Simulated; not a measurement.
# Rh2B2Tm, r2SCAN: a self-consistent calculation at fixed positions

Program: an electronic-structure code (development build), plane waves with its own PAW datasets. The cell is a known structure type with other elements put in, then strained and with its atoms displaced. It was generated, and needn't be a real material.

## Input

Lengths are in Å, energies in eV and positions fractional. Keys for the starting density, mixing and convergence are left out.

```yaml
crystal:
  lattice:
    - [0.005959, 3.715754, -0.008789]
    - [3.712364, 0.005959, -0.004511]
    - [1.864702, 1.871651, -4.551801]
  atoms:
    - { symbol: Rh, position: [0.749344, 0.25621, 0.500647] }
    - { symbol: Rh, position: [0.218854, 0.771022, 0.504108] }
    - { symbol: B, position: [0.358346, 0.354001, 0.277317] }
    - { symbol: B, position: [0.641005, 0.601479, 0.715266] }
    - { symbol: Tm, position: [0.018662, 0.984, 0.999254] }
kpoints:
  mp_grid: { grid: [5, 5, 4], shift: [0.0, 0.0, 0.5] }
magnetization:
  spin_polarized: false
scf:
  occupations: { method: fermi_dirac }
  lower_state_search: standard
hamiltonian:
  pseudopotentials: { kind: paw }
  xc: r2scan
basis:
  ecutwfc: 500
```

## Result

- Free energy: -26068.3727 eV per cell, -5213.6745 eV per atom (its zero depends on the PAW datasets)
- Energy extrapolated to zero smearing: -26068.2162 eV per cell
- Valence electrons: 63
- k-points at the start of the run: 50
- Spin: not polarised

Electrons near each atom are the smooth valence density's integral over a sphere (radii in Å: Rh 1.40, B 1.15, Tm 1.40). The spheres may overlap, only waves up to 11 Å⁻¹ are summed, and the values aren't ionic charges.

| Atom | Electrons |
|---|---|
| Rh 1 | 17.05 |
| Rh 2 | 17.05 |
| B 3 | 3.08 |
| B 4 | 3.21 |
| Tm 5 | 20.99 |

Long-wave Fourier components of the smooth valence density, as its integral over the cell times exp(-iG·r), in electrons:

| h k l | d, Å | Re | Im |
|---|---|---|---|
| 0 0 1 | 4.545 | -9.34 | 0.49 |
| 1 0 1 | 3.445 | 12.7 | -2.15 |
| 0 1 1 | 3.440 | 13.7 | 1.62 |
| 0 1 0 | 3.434 | 15.6 | 1.29 |
| 1 0 0 | 3.434 | 17.0 | -1.78 |
| 1 1 1 | 2.630 | -2.30 | 0.23 |
| 1 -1 0 | 2.622 | -2.10 | -6.96 |
| 1 0 2 | 2.354 | 16.0 | -1.28 |
| 0 1 2 | 2.350 | 15.9 | 1.60 |
| 0 1 -1 | 2.345 | 14.1 | 1.47 |
| 1 0 -1 | 2.343 | 13.0 | -1.85 |
| 1 1 2 | 2.282 | 28.7 | -0.45 |
| 1 -1 1 | 2.273 | 28.2 | -0.01 |
| 0 0 2 | 2.273 | 27.4 | -0.43 |

This state isn't known to be the ground state.
